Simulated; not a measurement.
# F6MoNa, PBE: a self-consistent calculation at fixed positions

Program: an electronic-structure code (development build), plane waves with its own PAW datasets. The cell is strained, with displaced atoms. It was generated, and needn't be a real material.

## Input

Lengths are in Å, energies in eV and positions fractional. Keys for the starting density, mixing and convergence are left out.

```yaml
crystal:
  lattice:
    - [-0.045741, 4.088906, 4.084527]
    - [4.087081, 0.018107, 4.020678]
    - [4.112201, 4.050177, -0.007012]
  atoms:
    - { symbol: F, position: [0.789309, 0.243549, 0.178853] }
    - { symbol: F, position: [0.188812, 0.807255, 0.205063] }
    - { symbol: F, position: [0.209429, 0.773002, 0.829402] }
    - { symbol: F, position: [0.793757, 0.217366, 0.774779] }
    - { symbol: F, position: [0.228019, 0.20097, 0.804064] }
    - { symbol: F, position: [0.803766, 0.767573, 0.232158] }
    - { symbol: Mo, position: [0.981221, 0.015157, 0.994273] }
    - { symbol: Na, position: [0.495744, 0.489187, 0.53005] }
kpoints:
  mp_grid: { grid: [4, 4, 4], shift: [0.5, 0.5, 0.0] }
magnetization:
  spin_polarized: false
scf:
  occupations: { method: fermi_dirac }
  lower_state_search: "off"
hamiltonian:
  pseudopotentials: { kind: paw }
  xc: pbe
basis:
  ecutwfc: 420
```

## Result

- Free energy: -11292.2376 eV per cell, -1411.5297 eV per atom (its zero depends on the PAW datasets)
- Energy extrapolated to zero smearing: -11292.1209 eV per cell
- Valence electrons: 65
- k-points at the start of the run: 32
- Spin: not polarised

Electrons near each atom are the smooth valence density's integral over a sphere (radii in Å: F 0.96, Mo 1.40, Na 1.40). The spheres may overlap, only waves up to 11 Å⁻¹ are summed, and the values aren't ionic charges.

| Atom | Electrons |
|---|---|
| F 1 | 6.89 |
| F 2 | 6.92 |
| F 3 | 6.91 |
| F 4 | 6.95 |
| F 5 | 6.85 |
| F 6 | 6.87 |
| Mo 7 | 16.90 |
| Na 8 | 8.29 |

Long-wave Fourier components of the smooth valence density, as the integral over the cell of the density times exp(-iG·r), in electrons:

| h k l | d, Å | Re | Im |
|---|---|---|---|
| 1 0 0 | 4.768 | 13.0 | 0.87 |
| 0 0 1 | 4.707 | 14.3 | 1.46 |
| 1 1 1 | 4.697 | 12.8 | 0.77 |
| 0 1 0 | 4.669 | 9.98 | -1.53 |
| 0 1 1 | 4.122 | 31.2 | -1.00 |
| 1 0 1 | 4.060 | 30.4 | -3.90 |
| 1 1 0 | 4.055 | 30.1 | 0.05 |
| 1 0 -1 | 2.916 | 6.67 | 1.55 |
| 1 -1 0 | 2.900 | 5.43 | -2.58 |
| 2 1 1 | 2.889 | 6.12 | 1.30 |
| 1 1 2 | 2.886 | 6.99 | -3.81 |
| 1 2 1 | 2.866 | 4.95 | 0.56 |
| 0 1 -1 | 2.849 | 4.60 | -0.27 |
| 1 -1 -1 | 2.497 | -0.90 | -0.34 |

This state isn't known to be the ground state.
